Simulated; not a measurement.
# Ni4B4Br2, PBE: a self-consistent calculation at fixed positions

Program: an electronic-structure code (development build), plane waves with its own PAW datasets. The cell is a known structure type with other elements put in, at an estimated volume. It was generated, and needn't be a real material.

## Input

Lengths are in Å, energies in eV and positions fractional. Keys for the starting density, mixing and convergence are left out.

```yaml
crystal:
  lattice:
    - [2.899839, 2.38679, 0.0]
    - [2.899839, -2.38679, 0.0]
    - [0.0, 0.0, -10.109285]
  atoms:
    - { symbol: Ni, position: [0.2038, 0.2038, 0.0] }
    - { symbol: Ni, position: [0.7962, 0.7962, 0.5] }
    - { symbol: Ni, position: [0.7962, 0.7962, 0.0] }
    - { symbol: Ni, position: [0.2038, 0.2038, 0.5] }
    - { symbol: B, position: [0.3117, 0.6883, 0.432] }
    - { symbol: B, position: [0.6883, 0.3117, 0.932] }
    - { symbol: B, position: [0.6883, 0.3117, 0.568] }
    - { symbol: B, position: [0.3117, 0.6883, 0.068] }
    - { symbol: Br, position: [0.2027, 0.7973, 0.75] }
    - { symbol: Br, position: [0.7973, 0.2027, 0.25] }
kpoints:
  mp_grid: { grid: [5, 5, 2], shift: [0.5, 0.5, 0.5] }
magnetization:
  spin_polarized: false
scf:
  occupations: { method: cold, width: 0.1794 }
  lower_state_search: "off"
hamiltonian:
  pseudopotentials: { kind: paw }
  xc: pbe
total_charge: 1
basis:
  ecutwfc: 420
```

## Result

- Free energy: -29552.6392 eV per cell, -2955.2639 eV per atom (its zero depends on the PAW datasets)
- Energy extrapolated to zero smearing: -29552.6393 eV per cell
- Valence electrons: 97
- k-points at the start of the run: 9
- Spin: not polarised

Electrons near each atom are the smooth valence density's integral over a sphere (radii in Å: Ni 1.38, B 1.15, Br 1.40). The spheres may overlap, only waves up to 11 Å⁻¹ are summed, and the values aren't ionic charges.

| Atom | Electrons |
|---|---|
| Ni 1 | 18.13 |
| Ni 2 | 18.13 |
| Ni 3 | 18.13 |
| Ni 4 | 18.13 |
| B 5 | 2.60 |
| B 6 | 2.60 |
| B 7 | 2.60 |
| B 8 | 2.60 |
| Br 9 | 5.78 |
| Br 10 | 5.78 |

Long-wave Fourier components of the smooth valence density, as its integral over the cell times exp(-iG·r), in electrons:

| h k l | d, Å | Re | Im |
|---|---|---|---|
| 0 0 2 | 5.055 | 60.0 | 0.00 |
| 0 1 0 | 3.686 | 16.6 | 0.00 |
| 1 0 0 | 3.686 | 16.6 | 0.00 |
| 0 1 1 | 3.463 | -4.46 | 0.00 |
| 0 1 -1 | 3.463 | 4.46 | 0.00 |
| 1 0 1 | 3.463 | 4.46 | 0.00 |
| 1 0 -1 | 3.463 | -4.46 | 0.00 |
| 0 1 2 | 2.978 | 12.5 | 0.00 |
| 0 1 -2 | 2.978 | 12.5 | 0.00 |
| 1 0 2 | 2.978 | 12.5 | 0.00 |
| 1 0 -2 | 2.978 | 12.5 | 0.00 |
| 1 1 0 | 2.900 | -35.0 | 0.00 |
| 0 0 4 | 2.527 | 53.3 | 0.00 |
| 1 1 2 | 2.515 | -42.3 | 0.00 |

This state isn't known to be the ground state.
